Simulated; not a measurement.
# InAg2Y, LDA: a self-consistent calculation at fixed positions

Program: an electronic-structure code (development build), plane waves with its own PAW datasets. The cell is a known structure type with other elements put in, then strained and with its atoms displaced. It was generated, and needn't be a real material.

## Input

Lengths are in Å, energies in eV and positions fractional. Keys for the starting density, mixing and convergence are left out.

```yaml
crystal:
  lattice:
    - [0.001462, 3.536838, 3.53342]
    - [3.530331, 0.003893, 3.530988]
    - [3.523916, 3.527991, 0.010308]
  atoms:
    - { symbol: In, position: [0.006376, 0.021089, 0.971326] }
    - { symbol: Ag, position: [0.225044, 0.263825, 0.246675] }
    - { symbol: Ag, position: [0.74121, 0.780446, 0.745173] }
    - { symbol: "Y", position: [0.506481, 0.485626, 0.518878] }
kpoints:
  mp_grid: { grid: [5, 5, 5], shift: [0.0, 0.0, 0.5] }
magnetization:
  spin_polarized: false
scf:
  occupations: { method: fermi_dirac }
  lower_state_search: "off"
hamiltonian:
  pseudopotentials: { kind: paw }
  xc: lda
basis:
  ecutwfc: 420
```

## Result

- Free energy: -24120.4583 eV per cell, -6030.1146 eV per atom (its zero depends on the PAW datasets)
- Energy extrapolated to zero smearing: -24120.4350 eV per cell
- Valence electrons: 62
- k-points at the start of the run: 63
- Spin: not polarised

Electrons near each atom are the smooth valence density's integral over a sphere (radii in Å: In 1.40, Ag 1.40, Y 1.40). The spheres may overlap, only waves up to 11 Å⁻¹ are summed, and the values aren't ionic charges.

| Atom | Electrons |
|---|---|
| In 1 | 11.47 |
| Ag 2 | 18.11 |
| Ag 3 | 18.10 |
| Y 4 | 8.86 |

Long-wave Fourier components of the smooth valence density, as the integral over the cell of the density times exp(-iG·r), in electrons:

| h k l | d, Å | Re | Im |
|---|---|---|---|
| 1 1 1 | 4.080 | -0.48 | 0.58 |
| 1 0 0 | 4.077 | 3.99 | 0.08 |
| 0 1 0 | 4.074 | 3.97 | -2.11 |
| 0 0 1 | 4.064 | 2.22 | 2.52 |
| 1 0 1 | 3.530 | -13.2 | -3.49 |
| 1 1 0 | 3.527 | -13.2 | -0.24 |
| 0 1 1 | 3.526 | -13.1 | 3.42 |
| 2 1 1 | 2.500 | 31.6 | 1.45 |
| 1 -1 0 | 2.497 | 31.2 | 5.29 |
| 1 2 1 | 2.497 | 31.4 | -3.81 |
| 1 1 2 | 2.493 | 31.6 | 0.79 |
| 1 0 -1 | 2.491 | 31.5 | 0.68 |
| 0 1 -1 | 2.491 | 31.1 | -4.60 |
| 2 0 1 | 2.131 | 0.26 | 0.75 |

This state isn't known to be the ground state.
